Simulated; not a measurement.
# ReO6Sr2Zn, PBE +U: a self-consistent calculation at fixed positions

Program: an electronic-structure code (development build), plane waves with its own PAW datasets. The cell matches entry 4031264 of the Crystallography Open Database, at 1.016 times its volume per atom.

## Input

Lengths are in Å, energies in eV and positions fractional. Keys for the starting density, mixing and convergence are left out.

```yaml
crystal:
  lattice:
    - [0.0, 5.60769, 0.0]
    - [5.60769, 0.0, 0.0]
    - [2.803845, 2.803845, -4.023594]
  atoms:
    - { symbol: Re, position: [0.5, 0.5, 0.0] }
    - { symbol: O, position: [0.257, 0.257, 0.486] }
    - { symbol: O, position: [0.743, 0.743, 0.514] }
    - { symbol: O, position: [0.2238, 0.2934, 0.0] }
    - { symbol: O, position: [0.2934, 0.7762, 0.0] }
    - { symbol: O, position: [0.7762, 0.7066, 0.0] }
    - { symbol: O, position: [0.7066, 0.2238, 0.0] }
    - { symbol: Sr, position: [0.75, 0.25, 0.5] }
    - { symbol: Sr, position: [0.25, 0.75, 0.5] }
    - { symbol: Zn, position: [0.0, 0.0, 0.0] }
kpoints:
  mp_grid: { grid: [4, 4, 5], shift: [0.5, 0.5, 0.0] }
magnetization:
  spin_polarized: true
scf:
  occupations: { method: gaussian, width: 0.0318 }
hamiltonian:
  pseudopotentials: { kind: paw }
  xc: pbe
  hubbard:
    projectors: all-electron-ortho-atomic
    sites:
      - { species: Re, l: d, u_eff: 1.32 }
      - { species: O, l: p, u_eff: 0.0 }
    v: [{ species: [Re, O], l: [d, p], v: 1.05, r_cut: 2.321 }]
basis:
  ecutwfc: 420
```

## Result

- Free energy: -24687.2079 eV per cell, -2468.7208 eV per atom (its zero depends on the PAW datasets)
- Energy extrapolated to zero smearing: -24687.2079 eV per cell
- Valence electrons: 83
- k-points at the start of the run: 40
- Spin: collinear
- Total spin moment of the cell: about 1.0 μB

Electrons near each atom are the smooth valence density's integral over a sphere (radii in Å: Re 1.40, O 0.95, Sr 1.40, Zn 1.40). The spheres may overlap, only waves up to 11 Å⁻¹ are summed, and the values aren't ionic charges. The spin moments are the program's own, from other spheres that don't overlap.

| Atom | Electrons | Spin moment, μB |
|---|---|---|
| Re 1 | 14.50 | 0.43 |
| O 2 | 5.72 | 0.04 |
| O 3 | 5.72 | 0.04 |
| O 4 | 5.73 | 0.03 |
| O 5 | 5.73 | 0.02 |
| O 6 | 5.73 | 0.03 |
| O 7 | 5.73 | 0.02 |
| Sr 8 | 8.03 | 0.01 |
| Sr 9 | 8.03 | 0.01 |
| Zn 10 | 11.66 | 0.00 |

Long-wave Fourier components of the smooth valence density, as its integral over the cell times exp(-iG·r), in electrons:

| h k l | d, Å | Re | Im |
|---|---|---|---|
| 0 1 0 | 4.601 | -2.68 | 0.00 |
| 0 1 1 | 4.601 | -2.67 | 0.00 |
| 1 0 0 | 4.601 | -2.66 | 0.00 |
| 1 0 1 | 4.601 | -2.67 | 0.00 |
| 0 0 1 | 4.024 | 17.8 | 0.00 |
| 1 1 1 | 3.965 | 16.8 | 0.00 |
| 1 -1 0 | 3.965 | 16.8 | 0.00 |
| 1 1 0 | 2.824 | 14.8 | 0.00 |
| 1 1 2 | 2.824 | 14.8 | 0.00 |
| 1 -1 1 | 2.824 | 14.8 | 0.00 |
| 1 -1 -1 | 2.824 | 14.8 | 0.00 |
| 0 2 1 | 2.804 | 17.3 | 0.00 |
| 2 0 1 | 2.804 | 17.1 | 0.00 |
| 0 1 2 | 2.420 | 1.47 | 0.00 |

This state isn't known to be the ground state.
